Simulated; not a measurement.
# IrF6Ba, LDA: a self-consistent calculation at fixed positions

Program: an electronic-structure code (development build), plane waves with its own PAW datasets. The cell is strained, with displaced atoms. It was generated, and needn't be a real material.

## Input

Lengths are in Å, energies in eV and positions fractional. Keys for the starting density, mixing and convergence are left out.

```yaml
crystal:
  lattice:
    - [3.422832, 2.143728, 2.392333]
    - [-3.60893, 2.228415, 2.601358]
    - [-0.019708, -4.255092, 2.3939]
  atoms:
    - { symbol: Ir, position: [0.988357, 0.97674, 0.976852] }
    - { symbol: F, position: [0.259416, 0.318306, 0.916416] }
    - { symbol: F, position: [0.900218, 0.258471, 0.247827] }
    - { symbol: F, position: [0.364512, 0.911816, 0.270848] }
    - { symbol: F, position: [0.753523, 0.6517, 0.089672] }
    - { symbol: F, position: [0.06879, 0.785551, 0.701639] }
    - { symbol: F, position: [0.66988, 0.060249, 0.734905] }
    - { symbol: Ba, position: [0.507206, 0.482013, 0.504956] }
kpoints:
  mp_grid: { grid: [4, 4, 4], shift: [0.0, 0.0, 0.5] }
magnetization:
  spin_polarized: false
scf:
  occupations: { method: methfessel_paxton, width: 0.017 }
  lower_state_search: "off"
hamiltonian:
  pseudopotentials: { kind: paw }
  xc: lda
total_charge: -2
basis:
  ecutwfc: 420
```

## Result

- Free energy: -22187.5696 eV per cell, -2773.4462 eV per atom (its zero depends on the PAW datasets)
- Energy extrapolated to zero smearing: -22187.5696 eV per cell
- Valence electrons: 71
- k-points at the start of the run: 32
- Spin: not polarised

Electrons near each atom are the smooth valence density's integral over a sphere (radii in Å: Ir 1.40, F 0.96, Ba 1.40). The spheres may overlap, only waves up to 11 Å⁻¹ are summed, and the values aren't ionic charges.

| Atom | Electrons |
|---|---|
| Ir 1 | 17.66 |
| F 2 | 6.72 |
| F 3 | 6.81 |
| F 4 | 6.71 |
| F 5 | 6.74 |
| F 6 | 7.07 |
| F 7 | 6.82 |
| Ba 8 | 7.46 |

Long-wave Fourier components of the smooth valence density, as its integral over the cell times exp(-iG·r), in electrons:

| h k l | d, Å | Re | Im |
|---|---|---|---|
| 0 1 0 | 4.917 | 13.4 | 1.52 |
| 0 0 1 | 4.778 | 15.0 | 1.55 |
| 1 0 0 | 4.626 | 10.7 | 3.12 |
| 0 1 -1 | 3.698 | 10.5 | -4.54 |
| 1 0 -1 | 3.626 | 12.7 | -1.21 |
| 1 -1 0 | 3.511 | 10.9 | -2.07 |
| 1 1 0 | 3.243 | 9.46 | 1.80 |
| 0 1 1 | 3.207 | 6.87 | 3.36 |
| 1 0 1 | 3.085 | 15.1 | 3.69 |
| 1 1 -1 | 2.984 | 20.0 | -1.52 |
| 1 -1 -1 | 2.857 | 14.0 | -4.67 |
| 1 -1 1 | 2.802 | 17.1 | 5.14 |
| 0 2 0 | 2.459 | 1.62 | 5.51 |
| 1 1 1 | 2.458 | -22.2 | 1.81 |

This state isn't known to be the ground state.
